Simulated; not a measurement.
# LiCs2F6Ga, r2SCAN with spin-orbit coupling: a self-consistent calculation at fixed positions

Program: an electronic-structure code (development build), plane waves with its own PAW datasets. The cell is strained, with displaced atoms. It was generated, and needn't be a real material.

## Input

Lengths are in Å, energies in eV and positions fractional. Keys for the starting density, mixing and convergence are left out.

```yaml
crystal:
  lattice:
    - [3.260655, 5.527238, -0.103745]
    - [-3.297803, 5.548685, -0.080106]
    - [-0.019239, -0.086392, 5.180873]
  atoms:
    - { symbol: Li, position: [0.998012, 0.014036, 0.526397] }
    - { symbol: Cs, position: [0.312277, 0.37987, 0.25082] }
    - { symbol: Cs, position: [0.649962, 0.676246, 0.728939] }
    - { symbol: F, position: [0.127436, 0.136045, 0.744703] }
    - { symbol: F, position: [0.666028, 0.194568, 0.69602] }
    - { symbol: F, position: [0.121359, 0.726371, 0.758189] }
    - { symbol: F, position: [0.260981, 0.854557, 0.235684] }
    - { symbol: F, position: [0.854631, 0.86869, 0.246427] }
    - { symbol: F, position: [0.833654, 0.297758, 0.254768] }
    - { symbol: Ga, position: [0.982087, 0.007763, 0.005616] }
kpoints:
  mp_grid: { grid: [3, 3, 4], shift: [0.5, 0.5, 0.0] }
magnetization:
  noncollinear: true
  spin_orbit: true
scf:
  occupations: { method: fermi_dirac, width: 0.0383 }
hamiltonian:
  pseudopotentials: { kind: paw_fr }
  xc: r2scan
basis:
  ecutwfc: 500
```

## Result

- Free energy: -20209.0886 eV per cell, -2020.9089 eV per atom (its zero depends on the PAW datasets)
- Energy extrapolated to zero smearing: -20209.0886 eV per cell
- Valence electrons: 76
- k-points at the start of the run: 19
- Spin: spinor wavefunctions, with every site's spin moment under 0.01 μB

Electrons near each atom are the smooth valence density's integral over a sphere (radii in Å: Li 1.40, Cs 1.40, F 0.96, Ga 1.40). The spheres may overlap, only waves up to 11 Å⁻¹ are summed, and the values aren't ionic charges.

| Atom | Electrons |
|---|---|
| Li 1 | 3.79 |
| Cs 2 | 6.67 |
| Cs 3 | 6.68 |
| F 4 | 6.72 |
| F 5 | 6.67 |
| F 6 | 6.71 |
| F 7 | 6.73 |
| F 8 | 6.71 |
| F 9 | 6.69 |
| Ga 10 | 12.14 |

Long-wave Fourier components of the smooth valence density, as the integral over the cell of the density times exp(-iG·r), in electrons:

| h k l | d, Å | Re | Im |
|---|---|---|---|
| 0 1 0 | 5.659 | 18.4 | -0.40 |
| 1 0 0 | 5.626 | 20.4 | 1.35 |
| 1 1 0 | 5.536 | 24.3 | 2.03 |
| 0 0 1 | 5.179 | 6.21 | -0.38 |
| 1 0 -1 | 3.855 | 9.19 | -0.30 |
| 1 1 -1 | 3.846 | 4.97 | 1.49 |
| 0 1 -1 | 3.841 | 7.12 | 2.03 |
| 0 1 1 | 3.801 | 8.23 | 2.61 |
| 1 0 1 | 3.767 | 9.27 | -3.35 |
| 1 1 1 | 3.720 | 9.11 | -1.34 |
| 1 -1 0 | 3.279 | 8.55 | -1.98 |
| 1 2 0 | 3.226 | 8.92 | -2.77 |
| 2 1 0 | 3.207 | 9.68 | 0.25 |
| 0 2 0 | 2.830 | -7.24 | 2.62 |

This state isn't known to be the ground state.
